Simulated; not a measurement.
# K4HgP2, a composed functional: a self-consistent calculation at fixed positions

Program: an electronic-structure code (development build), plane waves with its own PAW datasets. The cell is disordered. It was generated, and needn't be a real material.

## Input

Lengths are in Å, energies in eV and positions fractional. Keys for the starting density, mixing and convergence are left out.

```yaml
crystal:
  lattice:
    - [6.826682, -0.087829, 0.776297]
    - [-0.056231, 5.48828, -0.66352]
    - [-1.146603, -0.111565, 6.868219]
  atoms:
    - { symbol: K, position: [0.919775, 0.991095, 0.031644] }
    - { symbol: K, position: [0.338817, 0.599288, 0.098931] }
    - { symbol: Hg, position: [0.464316, 0.064756, 0.898733] }
    - { symbol: P, position: [0.958662, 0.486748, 0.316375] }
    - { symbol: P, position: [0.934883, 0.4159, 0.76869] }
    - { symbol: K, position: [0.714345, 0.913874, 0.512022] }
    - { symbol: K, position: [0.338385, 0.395267, 0.569517] }
kpoints:
  mp_grid: { grid: [3, 4, 3], shift: [0.0, 0.0, 0.5] }
magnetization:
  spin_polarized: false
scf:
  occupations: { method: fermi_dirac }
  lower_state_search: "off"
hamiltonian:
  pseudopotentials: { kind: paw }
  xc: { exchange: { b88: 0.78, slater: 0.22 }, correlation: vwn5 }
basis:
  ecutwfc: 420
```

## Result

- Free energy: -21577.8796 eV per cell, -3082.5542 eV per atom (its zero depends on the PAW datasets)
- Energy extrapolated to zero smearing: -21577.8214 eV per cell
- Valence electrons: 66
- k-points at the start of the run: 19
- Spin: not polarised

Electrons near each atom are the smooth valence density's integral over a sphere (radii in Å: K 1.40, Hg 1.40, P 1.39). The spheres may overlap, only waves up to 11 Å⁻¹ are summed, and the values aren't ionic charges.

| Atom | Electrons |
|---|---|
| K 1 | 7.87 |
| K 2 | 7.86 |
| Hg 3 | 18.57 |
| P 4 | 4.11 |
| P 5 | 4.07 |
| K 6 | 7.85 |
| K 7 | 7.86 |

Long-wave Fourier components of the smooth valence density, as its integral over the cell times exp(-iG·r), in electrons:

| h k l | d, Å | Re | Im |
|---|---|---|---|
| 0 0 1 | 6.891 | 12.5 | 9.00 |
| 1 0 0 | 6.855 | -12.3 | -2.93 |
| 0 1 0 | 5.474 | 10.3 | -5.25 |
| 1 0 -1 | 5.006 | -7.22 | 4.27 |
| 1 0 1 | 4.727 | -5.44 | -16.1 |
| 0 1 -1 | 4.599 | 5.14 | -10.5 |
| 1 -1 0 | 4.372 | -5.55 | 8.20 |
| 1 1 0 | 4.189 | -13.7 | 16.1 |
| 0 1 1 | 4.030 | 21.7 | 7.24 |
| 1 1 -1 | 3.822 | 4.53 | 10.2 |
| 1 -1 1 | 3.817 | -3.70 | -12.6 |
| 1 -1 -1 | 3.579 | -17.4 | -1.26 |
| 0 0 2 | 3.446 | 16.2 | 2.99 |
| 2 0 0 | 3.428 | 8.87 | 21.0 |

This state isn't known to be the ground state.
